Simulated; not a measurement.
# Na2Co2Mo4F21, PBE +U: a self-consistent calculation at fixed positions

Program: an electronic-structure code (development build), plane waves with its own PAW datasets. The cell is a crystal's, with a point defect. It was generated, and needn't be a real material.

## Input

Lengths are in Å, energies in eV and positions fractional. Keys for the starting density, mixing and convergence are left out.

```yaml
crystal:
  lattice:
    - [4.601587, 9.932005, -0.131288]
    - [4.539184, -3.282612, -0.159077]
    - [3.678582, 0.00155, -7.029973]
  atoms:
    - { symbol: Na, position: [0.998626, 0.993978, 0.003293] }
    - { symbol: Na, position: [0.500792, 0.496605, 0.003928] }
    - { symbol: Co, position: [0.001826, 0.000535, 0.500147], spin: 3.0 }
    - { symbol: Co, position: [0.502162, 0.495676, 0.499723], spin: 3.0 }
    - { symbol: Mo, position: [0.252927, 0.759422, 0.761619], spin: 2.0 }
    - { symbol: Mo, position: [0.749603, 0.254501, 0.765138], spin: 2.0 }
    - { symbol: Mo, position: [0.24837, 0.744915, 0.233934], spin: 2.0 }
    - { symbol: Mo, position: [0.745068, 0.240551, 0.236468], spin: 2.0 }
    - { symbol: F, position: [0.248938, 0.747416, 0.500703] }
    - { symbol: F, position: [0.747195, 0.245502, 0.500197] }
    - { symbol: F, position: [0.164796, 0.833269, 0.001723] }
    - { symbol: F, position: [0.662841, 0.335041, 0.003903] }
    - { symbol: F, position: [0.333836, 0.663, 0.997512] }
    - { symbol: F, position: [0.833545, 0.167783, 2.1e-05] }
    - { symbol: F, position: [0.121595, 0.373549, 0.351344] }
    - { symbol: F, position: [0.624234, 0.869915, 0.351114] }
    - { symbol: F, position: [0.375273, 0.128236, 0.649853] }
    - { symbol: F, position: [0.875431, 0.625648, 0.64769] }
    - { symbol: F, position: [0.134128, 0.403223, 0.887827] }
    - { symbol: F, position: [0.635106, 0.900901, 0.88946] }
    - { symbol: F, position: [0.367961, 0.105952, 0.104359] }
    - { symbol: F, position: [0.865131, 0.594676, 0.112199] }
    - { symbol: F, position: [0.110347, 0.91543, 0.690296] }
    - { symbol: F, position: [0.612129, 0.41963, 0.689846] }
    - { symbol: F, position: [0.096527, 0.878309, 0.312281] }
    - { symbol: F, position: [0.597441, 0.379321, 0.306563] }
    - { symbol: F, position: [0.388879, 0.582963, 0.310722] }
    - { symbol: F, position: [0.888837, 0.074141, 0.314057] }
    - { symbol: F, position: [0.902009, 0.125204, 0.688942] }
kpoints:
  mp_grid: { grid: [2, 4, 3], shift: [0.0, 0.5, 0.0] }
magnetization:
  spin_polarized: true
scf:
  occupations: { method: fermi_dirac }
  lower_state_search: full
hamiltonian:
  pseudopotentials: { kind: paw }
  xc: pbe
  hubbard:
    projectors: all-electron-ortho-atomic
    sites:
      - { species: Co, l: d, u_eff: 6.94 }
      - { species: Mo, l: d, u_eff: 3.31 }
basis:
  ecutwfc: 420
```

## Result

- Free energy: -50019.2287 eV per cell, -1724.8010 eV per atom (its zero depends on the PAW datasets)
- Energy extrapolated to zero smearing: -50019.2248 eV per cell
- Valence electrons: 255
- k-points at the start of the run: 12
- Spin: collinear

Electrons near each atom are the smooth valence density's integral over a sphere (radii in Å: Na 1.40, Co 1.39, Mo 1.40, F 0.96). The spheres may overlap, only waves up to 11 Å⁻¹ are summed, and the values aren't ionic charges. The spin moments are the program's own, from other spheres that don't overlap.

| Atom | Electrons | Spin moment, μB |
|---|---|---|
| Na 1 | 8.46 | 0.00 |
| Na 2 | 8.52 | 0.00 |
| Co 3 | 16.32 | 2.62 |
| Co 4 | 16.16 | 2.60 |
| Mo 5 | 12.82 | -1.40 |
| Mo 6 | 12.84 | 1.00 |
| Mo 7 | 12.71 | 1.05 |
| Mo 8 | 12.81 | -1.01 |
| F 9 | 6.73 | -0.01 |
| F 10 | 6.73 | 0.00 |
| F 11 | 6.73 | -0.01 |
| F 12 | 6.73 | 0.00 |
| F 13 | 6.74 | -0.02 |
| F 14 | 6.72 | 0.00 |
| F 15 | 6.77 | 0.08 |
| F 16 | 6.78 | -0.04 |
| F 17 | 6.78 | -0.03 |
| F 18 | 6.77 | 0.08 |
| F 19 | 6.78 | -0.08 |
| F 20 | 6.79 | 0.10 |
| F 21 | 6.76 | 0.08 |
| F 22 | 6.77 | -0.10 |
| F 23 | 6.75 | -0.01 |
| F 24 | 6.74 | 0.02 |
| F 25 | 6.73 | 0.02 |
| F 26 | 6.75 | 0.01 |
| F 27 | 6.73 | 0.02 |
| F 28 | 6.72 | 0.01 |
| F 29 | 6.73 | 0.02 |

Long-wave Fourier components of the smooth valence density, as its integral over the cell times exp(-iG·r), in electrons:

| h k l | d, Å | Re | Im |
|---|---|---|---|
| 1 0 0 | 10.204 | 5.20 | 4.23 |
| 0 0 1 | 6.903 | -9.72 | -6.43 |
| 1 0 1 | 6.791 | -5.69 | 3.74 |
| 0 1 1 | 5.295 | 1.98 | 6.25 |
| 2 0 0 | 5.102 | -14.7 | -7.84 |
| 1 -1 0 | 5.050 | -12.7 | -7.86 |
| 1 0 -1 | 5.032 | 0.10 | -6.53 |
| 2 0 1 | 4.903 | -22.7 | -0.10 |
| 0 1 0 | 4.891 | 4.66 | -4.59 |
| 1 -1 -1 | 4.881 | -34.1 | 4.23 |
| 1 1 1 | 4.537 | -12.0 | -6.05 |
| 2 -1 0 | 4.233 | -2.61 | 6.65 |
| 1 1 0 | 3.965 | 109 | 2.48 |
| 2 -1 -1 | 3.849 | 6.00 | 0.30 |

This state isn't known to be the ground state.
